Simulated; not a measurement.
# Cu2B2O4, r2SCAN: a self-consistent calculation at fixed positions

Program: an electronic-structure code (development build), plane waves with its own PAW datasets. The cell is a known structure type with other elements put in, at an estimated volume. It was generated, and needn't be a real material.

## Input

Lengths are in Å, energies in eV and positions fractional. Keys for the starting density, mixing and convergence are left out.

```yaml
crystal:
  lattice:
    - [0.0, 4.14121832, 0.0]
    - [4.14121832, 0.0, 0.0]
    - [2.07060867, 2.07060867, -4.17397103]
  atoms:
    - { symbol: Cu, position: [0.0, 0.0, 0.0] }
    - { symbol: Cu, position: [0.75, 0.25, 0.5] }
    - { symbol: B, position: [0.5, 0.5, 0.0] }
    - { symbol: B, position: [0.25, 0.75, 0.5] }
    - { symbol: O, position: [0.375, 0.35446, 0.75] }
    - { symbol: O, position: [0.64554, 0.125, 0.25] }
    - { symbol: O, position: [0.875, 0.89554, 0.75] }
    - { symbol: O, position: [0.10446, 0.625, 0.25] }
kpoints:
  mp_grid: { grid: [5, 5, 4], shift: [0.5, 0.5, 0.5] }
magnetization:
  spin_polarized: false
scf:
  occupations: { method: cold, width: 0.0271 }
hamiltonian:
  pseudopotentials: { kind: paw }
  xc: r2scan
basis:
  ecutwfc: 500
```

## Result

- Free energy: -15839.5840 eV per cell, -1979.9480 eV per atom (its zero depends on the PAW datasets)
- Energy extrapolated to zero smearing: -15839.5840 eV per cell
- Valence electrons: 68
- k-points at the start of the run: 30
- Spin: not polarised

Electrons near each atom are the smooth valence density's integral over a sphere (radii in Å: Cu 1.40, B 1.15, O 0.95). The spheres may overlap, only waves up to 11 Å⁻¹ are summed, and the values aren't ionic charges.

| Atom | Electrons |
|---|---|
| Cu 1 | 21.01 |
| Cu 2 | 21.01 |
| B 3 | 2.37 |
| B 4 | 2.37 |
| O 5 | 5.78 |
| O 6 | 5.78 |
| O 7 | 5.78 |
| O 8 | 5.78 |

Long-wave Fourier components of the smooth valence density, as the integral over the cell of the density times exp(-iG·r), in electrons:

| h k l | d, Å | Re | Im |
|---|---|---|---|
| 0 1 0 | 3.710 | 15.2 | -15.2 |
| 0 1 1 | 3.710 | 15.2 | 15.2 |
| 1 0 0 | 3.710 | 15.2 | 15.2 |
| 1 0 1 | 3.710 | 15.2 | -15.2 |
| 1 1 0 | 2.397 | 27.3 | 14.7 |
| 1 1 2 | 2.397 | 27.3 | -14.7 |
| 1 -1 1 | 2.397 | 27.3 | 14.7 |
| 1 -1 -1 | 2.397 | 27.3 | -14.7 |
| 0 1 2 | 2.310 | 11.5 | -11.5 |
| 0 1 -1 | 2.310 | 11.5 | 11.5 |
| 1 0 2 | 2.310 | 11.5 | 11.5 |
| 1 0 -1 | 2.310 | 11.5 | -11.5 |
| 0 0 2 | 2.087 | 11.8 | 0.00 |
| 0 2 1 | 2.071 | 12.0 | 0.00 |

This state isn't known to be the ground state.
